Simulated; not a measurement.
# Ga2AgS4, PBEsol: a self-consistent calculation at fixed positions

Program: an electronic-structure code (development build), plane waves with its own PAW datasets. The cell is a known structure type with other elements put in, at an estimated volume. It was generated, and needn't be a real material.

## Input

Lengths are in Å, energies in eV and positions fractional. Keys for the starting density, mixing and convergence are left out.

```yaml
crystal:
  lattice:
    - [0.0, 5.591477, 0.0]
    - [5.591477, 0.0, 0.0]
    - [2.795738, 2.795738, -5.050981]
  atoms:
    - { symbol: Ga, position: [0.5, 0.5, 0.0] }
    - { symbol: Ga, position: [0.75, 0.25, 0.5] }
    - { symbol: Ag, position: [0.0, 0.0, 0.0] }
    - { symbol: S, position: [0.4, 0.41, 0.72] }
    - { symbol: S, position: [0.59, 0.12, 0.28] }
    - { symbol: S, position: [0.88, 0.87, 0.72] }
    - { symbol: S, position: [0.13, 0.6, 0.28] }
kpoints:
  mp_grid: { grid: [4, 4, 4], shift: [0.0, 0.0, 0.5] }
magnetization:
  spin_polarized: false
scf:
  occupations: { method: cold, width: 0.1876 }
  lower_state_search: "off"
hamiltonian:
  pseudopotentials: { kind: paw }
  xc: pbesol
basis:
  ecutwfc: 420
```

## Result

- Free energy: -18551.0925 eV per cell, -2650.1561 eV per atom (its zero depends on the PAW datasets)
- Energy extrapolated to zero smearing: -18551.0966 eV per cell
- Valence electrons: 69
- k-points at the start of the run: 12
- Spin: not polarised

Electrons near each atom are the smooth valence density's integral over a sphere (radii in Å: Ga 1.40, Ag 1.40, S 1.32). The spheres may overlap, only waves up to 11 Å⁻¹ are summed, and the values aren't ionic charges.

| Atom | Electrons |
|---|---|
| Ga 1 | 12.18 |
| Ga 2 | 12.28 |
| Ag 3 | 18.05 |
| S 4 | 5.27 |
| S 5 | 5.27 |
| S 6 | 5.27 |
| S 7 | 5.27 |

Long-wave Fourier components of the smooth valence density, as its integral over the cell times exp(-iG·r), in electrons:

| h k l | d, Å | Re | Im |
|---|---|---|---|
| 0 0 1 | 5.051 | 12.8 | 0.00 |
| 0 1 0 | 4.892 | 4.02 | -10.5 |
| 0 1 1 | 4.892 | 4.02 | 10.5 |
| 1 0 0 | 4.892 | 4.02 | 10.5 |
| 1 0 1 | 4.892 | 4.02 | -10.5 |
| 1 1 1 | 3.954 | 14.8 | 0.00 |
| 1 -1 0 | 3.954 | 14.8 | 0.00 |
| 1 1 0 | 3.113 | 31.3 | 10.8 |
| 1 1 2 | 3.113 | 31.3 | -10.8 |
| 1 -1 1 | 3.113 | 31.3 | 10.8 |
| 1 -1 -1 | 3.113 | 31.3 | -10.8 |
| 0 1 2 | 2.885 | 4.25 | -8.87 |
| 0 1 -1 | 2.885 | 4.25 | 8.87 |
| 1 0 2 | 2.885 | 4.25 | 8.87 |

This state isn't known to be the ground state.
